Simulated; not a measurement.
# TeO2CoNi, PBEsol +U: a self-consistent calculation at fixed positions

Program: an electronic-structure code (development build), plane waves with its own PAW datasets. The cell is a crystal's, with a point defect. It was generated, and needn't be a real material.

## Input

Lengths are in Å, energies in eV and positions fractional. Keys for the starting density, mixing and convergence are left out.

```yaml
crystal:
  lattice:
    - [-0.019545, 3.549505, 0.032211]
    - [3.537874, -0.019545, -0.018416]
    - [1.788339, 1.713953, -5.15034]
  atoms:
    - { symbol: Te, position: [0.959631, 0.039809, 0.992071] }
    - { symbol: O, position: [0.177498, 0.768398, 0.532701] }
    - { symbol: O, position: [0.712308, 0.200229, 0.51847] }
    - { symbol: Co, position: [0.374213, 0.311541, 0.332523] }
    - { symbol: Ni, position: [0.673169, 0.674563, 0.659567] }
kpoints:
  mp_grid: { grid: [5, 5, 4], shift: [0.5, 0.0, 0.0] }
magnetization:
  spin_polarized: true
scf:
  occupations: { method: fermi_dirac }
hamiltonian:
  pseudopotentials: { kind: paw }
  xc: pbesol
  hubbard:
    projectors: all-electron-ortho-atomic
    sites:
      - { species: Co, l: d, u_eff: 1.37 }
      - { species: Ni, l: d, u_eff: 1.79 }
    double_counting: amf
basis:
  ecutwfc: 420
```

## Result

- Free energy: -18917.0899 eV per cell, -3783.4180 eV per atom (its zero depends on the PAW datasets)
- Energy extrapolated to zero smearing: -18917.0348 eV per cell
- Valence electrons: 63
- k-points at the start of the run: 51
- Spin: collinear
- Total spin moment of the cell: about 1.8 μB

Electrons near each atom are the smooth valence density's integral over a sphere (radii in Å: Te 1.40, O 0.95, Co 1.39, Ni 1.38). The spheres may overlap, only waves up to 11 Å⁻¹ are summed, and the values aren't ionic charges. The spin moments are the program's own, from other spheres that don't overlap.

| Atom | Electrons | Spin moment, μB |
|---|---|---|
| Te 1 | 13.96 | -0.09 |
| O 2 | 5.71 | 0.04 |
| O 3 | 5.71 | 0.07 |
| Co 4 | 16.95 | 1.56 |
| Ni 5 | 18.68 | -0.03 |

Long-wave Fourier components of the smooth valence density, as its integral over the cell times exp(-iG·r), in electrons:

| h k l | d, Å | Re | Im |
|---|---|---|---|
| 0 0 1 | 5.156 | -13.8 | 2.87 |
| 1 0 0 | 3.375 | -4.99 | 6.19 |
| 0 1 1 | 3.357 | -7.66 | -3.82 |
| 1 0 1 | 3.336 | -1.44 | 3.33 |
| 0 1 0 | 3.335 | 0.43 | -1.87 |
| 0 0 2 | 2.578 | 4.41 | -3.06 |
| 1 -1 0 | 2.519 | 22.6 | -2.30 |
| 1 0 -1 | 2.493 | 29.6 | -2.94 |
| 1 1 1 | 2.492 | 23.9 | -3.60 |
| 0 1 2 | 2.479 | 33.0 | 0.44 |
| 0 1 -1 | 2.452 | 29.1 | -2.25 |
| 1 0 2 | 2.446 | 30.1 | 0.48 |
| 1 -1 -1 | 2.283 | 4.93 | 6.36 |
| 1 1 0 | 2.249 | 2.36 | 3.22 |

This state isn't known to be the ground state.
